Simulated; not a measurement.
# CuCrS2, ωPBEh: a self-consistent calculation at fixed positions

Program: an electronic-structure code (development build), plane waves with its own PAW datasets. The cell is strained, with displaced atoms. It was generated, and needn't be a real material.

## Input

Lengths are in Å, energies in eV and positions fractional. Keys for the starting density, mixing and convergence are left out.

```yaml
crystal:
  lattice:
    - [1.754397, 3.032643, 0.001621]
    - [-1.743365, 3.026274, -0.00399]
    - [0.00635, -2.022083, 6.266883]
  atoms:
    - { symbol: Cu, position: [0.173443, 0.095586, 0.435095], spin: 1.0 }
    - { symbol: Cr, position: [0.962488, 0.015578, 0.00458], spin: -3.0 }
    - { symbol: S, position: [0.305137, 0.371383, 0.820715] }
    - { symbol: S, position: [0.737961, 0.788302, 0.176261] }
kpoints:
  mp_grid: { grid: [4, 4, 2], shift: [0, 0, 0] }
magnetization:
  spin_polarized: true
scf:
  occupations: { method: fermi_dirac, width: 0.1279 }
hamiltonian:
  pseudopotentials: { kind: paw }
  xc: wpbeh
basis:
  ecutwfc: 420
```

## Result

The hybrid ran on the mesh above. Its free energy and density were then corrected to a 6×6×3 mesh, by adding the change that a PBE run showed between the two meshes.

- Free energy: -11809.5364 eV per cell, -2952.3841 eV per atom (its zero depends on the PAW datasets)
- Valence electrons: 45
- k-points at the start of the run: 20
- Spin: collinear
- Total spin moment of the cell: about -3.1 μB

Electrons near each atom are the smooth valence density's integral over a sphere (radii in Å: Cu 1.40, Cr 1.40, S 1.32). The spheres may overlap, only waves up to 11 Å⁻¹ are summed, and the values aren't ionic charges. The spin moments are the program's own, from other spheres that don't overlap.

| Atom | Electrons | Spin moment, μB |
|---|---|---|
| Cu 1 | 18.30 | -0.03 |
| Cr 2 | 14.14 | -2.38 |
| S 3 | 5.64 | 0.02 |
| S 4 | 5.76 | 0.01 |

Long-wave Fourier components of the smooth valence density, as the integral over the cell of the density times exp(-iG·r), in electrons:

| h k l | d, Å | Re | Im |
|---|---|---|---|
| 0 0 1 | 6.266 | 0.64 | -7.29 |
| 0 0 2 | 3.133 | 16.3 | 10.2 |
| 1 0 0 | 2.996 | 14.8 | -10.6 |
| 1 1 -1 | 2.991 | 16.6 | 14.1 |
| 0 1 0 | 2.985 | 20.1 | -8.51 |
| 1 0 -1 | 2.885 | 2.98 | 17.5 |
| 1 1 0 | 2.883 | 3.80 | -10.3 |
| 0 1 -1 | 2.882 | -2.79 | 13.9 |
| 1 0 1 | 2.552 | 0.62 | 9.82 |
| 1 1 -2 | 2.547 | -0.01 | -8.40 |
| 0 1 1 | 2.540 | -2.51 | 0.17 |
| 0 1 -2 | 2.360 | 8.16 | -12.1 |
| 1 0 -2 | 2.358 | 1.22 | -9.55 |
| 1 1 1 | 2.358 | 2.07 | 14.8 |

This state isn't known to be the ground state. The atoms' spin moments are those before the correction to the finer mesh. A hybrid can settle in a wrong state on a partly filled d or f shell, so these values are doubtful.
